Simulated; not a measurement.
# RuSmB2, a composed functional: a self-consistent calculation at fixed positions

Program: an electronic-structure code (development build), plane waves with its own PAW datasets. The cell is disordered. It was generated, and needn't be a real material.

## Input

Lengths are in Å, energies in eV and positions fractional. Keys for the starting density, mixing and convergence are left out.

```yaml
crystal:
  lattice:
    - [3.913631, -0.692114, -0.68426]
    - [0.444072, 3.921479, -0.218498]
    - [-0.115671, -0.134297, 4.197249]
  atoms:
    - { symbol: Ru, position: [0.352709, 0.840026, 0.634478] }
    - { symbol: Sm, position: [0.821296, 0.286788, 0.367174] }
    - { symbol: B, position: [0.855782, 0.706617, 0.931653] }
    - { symbol: B, position: [0.305791, 0.377397, 0.915809] }
kpoints:
  mp_grid: { grid: [5, 5, 5], shift: [0.0, 0.5, 0.0] }
magnetization:
  spin_polarized: false
scf:
  occupations: { method: gaussian, width: 0.0326 }
  lower_state_search: "off"
hamiltonian:
  pseudopotentials: { kind: paw }
  xc: { exchange: { pbe: 0.4, rpbe: 0.6 }, correlation: vwn5 }
basis:
  ecutwfc: 420
```

## Result

- Free energy: -14569.8586 eV per cell, -3642.4646 eV per atom (its zero depends on the PAW datasets)
- Energy extrapolated to zero smearing: -14569.8566 eV per cell
- Valence electrons: 38
- k-points at the start of the run: 63
- Spin: not polarised

Electrons near each atom are the smooth valence density's integral over a sphere (radii in Å: Ru 1.40, Sm 1.40, B 1.15). The spheres may overlap, only waves up to 11 Å⁻¹ are summed, and the values aren't ionic charges.

| Atom | Electrons |
|---|---|
| Ru 1 | 15.10 |
| Sm 2 | 13.84 |
| B 3 | 2.48 |
| B 4 | 2.52 |

Long-wave Fourier components of the smooth valence density, as its integral over the cell times exp(-iG·r), in electrons:

| h k l | d, Å | Re | Im |
|---|---|---|---|
| 0 0 1 | 4.102 | -11.9 | 2.61 |
| 1 0 0 | 3.949 | -1.89 | 0.06 |
| 0 1 0 | 3.927 | 1.96 | -0.06 |
| 1 0 -1 | 3.174 | -10.7 | 7.12 |
| 0 1 -1 | 2.993 | 9.17 | -4.15 |
| 1 -1 0 | 2.888 | -15.6 | 2.07 |
| 0 1 1 | 2.702 | -14.0 | 4.81 |
| 1 1 0 | 2.691 | 7.51 | -11.6 |
| 1 0 1 | 2.601 | 11.6 | -6.25 |
| 1 1 -1 | 2.495 | -8.42 | 11.5 |
| 1 -1 -1 | 2.442 | 10.1 | -1.54 |
| 1 -1 1 | 2.289 | 10.4 | -1.85 |
| 1 1 1 | 2.065 | -3.37 | 4.80 |
| 0 0 2 | 2.051 | -0.75 | -0.06 |

This state isn't known to be the ground state.
